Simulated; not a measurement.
# ReO6MgSr2, a composed functional: a self-consistent calculation at fixed positions

Program: an electronic-structure code (development build), plane waves with its own PAW datasets. The cell matches entry 1532707 of the Crystallography Open Database, at 1.048 times its volume per atom.

## Input

Lengths are in Å, energies in eV and positions fractional. Keys for the starting density, mixing and convergence are left out.

```yaml
crystal:
  lattice:
    - [0.0, 5.658198, 0.0]
    - [5.658198, 0.0, 0.0]
    - [2.829099, 2.829099, -4.023751]
  atoms:
    - { symbol: Re, position: [0.0, 0.0, 0.0] }
    - { symbol: O, position: [0.2466, 0.2466, 0.0] }
    - { symbol: O, position: [0.2466, 0.7534, 0.0] }
    - { symbol: O, position: [0.7534, 0.7534, 0.0] }
    - { symbol: O, position: [0.7534, 0.2466, 0.0] }
    - { symbol: Mg, position: [0.5, 0.5, 0.0] }
    - { symbol: O, position: [0.2471, 0.2471, 0.5058] }
    - { symbol: O, position: [0.7529, 0.7529, 0.4942] }
    - { symbol: Sr, position: [0.75, 0.25, 0.5] }
    - { symbol: Sr, position: [0.25, 0.75, 0.5] }
kpoints:
  mp_grid: { grid: [2, 2, 3], shift: [0, 0, 0] }
magnetization:
  spin_polarized: false
scf:
  occupations: { method: fermi_dirac, width: 0.0291 }
hamiltonian:
  pseudopotentials: { kind: paw }
  xc:
    exchange: pbe
    correlation: pbe
    exx: { coeff: 0.434, omega: 0.194 }
basis:
  ecutwfc: 420
```

## Result

The hybrid ran on the mesh above. Its free energy and density were then corrected to a 4×4×5 mesh, by adding the change that a PBE run showed between the two meshes.

- Free energy: -23302.2294 eV per cell, -2330.2229 eV per atom (its zero depends on the PAW datasets)
- Valence electrons: 81
- k-points at the start of the run: 6
- Spin: not polarised

Electrons near each atom are the smooth valence density's integral over a sphere (radii in Å: Re 1.40, O 0.95, Mg 1.40, Sr 1.40). The spheres may overlap, only waves up to 11 Å⁻¹ are summed, and the values aren't ionic charges.

| Atom | Electrons |
|---|---|
| Re 1 | 14.07 |
| O 2 | 5.76 |
| O 3 | 5.76 |
| O 4 | 5.76 |
| O 5 | 5.76 |
| Mg 6 | 9.92 |
| O 7 | 5.75 |
| O 8 | 5.75 |
| Sr 9 | 7.95 |
| Sr 10 | 7.95 |

Long-wave Fourier components of the smooth valence density, as the integral over the cell of the density times exp(-iG·r), in electrons:

| h k l | d, Å | Re | Im |
|---|---|---|---|
| 0 1 0 | 4.629 | 3.32 | 0.00 |
| 0 1 1 | 4.629 | 3.33 | 0.00 |
| 1 0 0 | 4.629 | 3.32 | 0.00 |
| 1 0 1 | 4.629 | 3.33 | 0.00 |
| 0 0 1 | 4.024 | 16.3 | 0.00 |
| 1 1 1 | 4.001 | 16.2 | 0.00 |
| 1 -1 0 | 4.001 | 16.2 | 0.00 |
| 1 1 0 | 2.837 | 14.2 | 0.00 |
| 1 1 2 | 2.837 | 14.2 | 0.00 |
| 1 -1 1 | 2.837 | 14.2 | 0.00 |
| 1 -1 -1 | 2.837 | 14.2 | 0.00 |
| 0 2 1 | 2.829 | 14.1 | 0.00 |
| 2 0 1 | 2.829 | 14.1 | 0.00 |
| 0 1 2 | 2.424 | -0.41 | 0.00 |

This state isn't known to be the ground state.
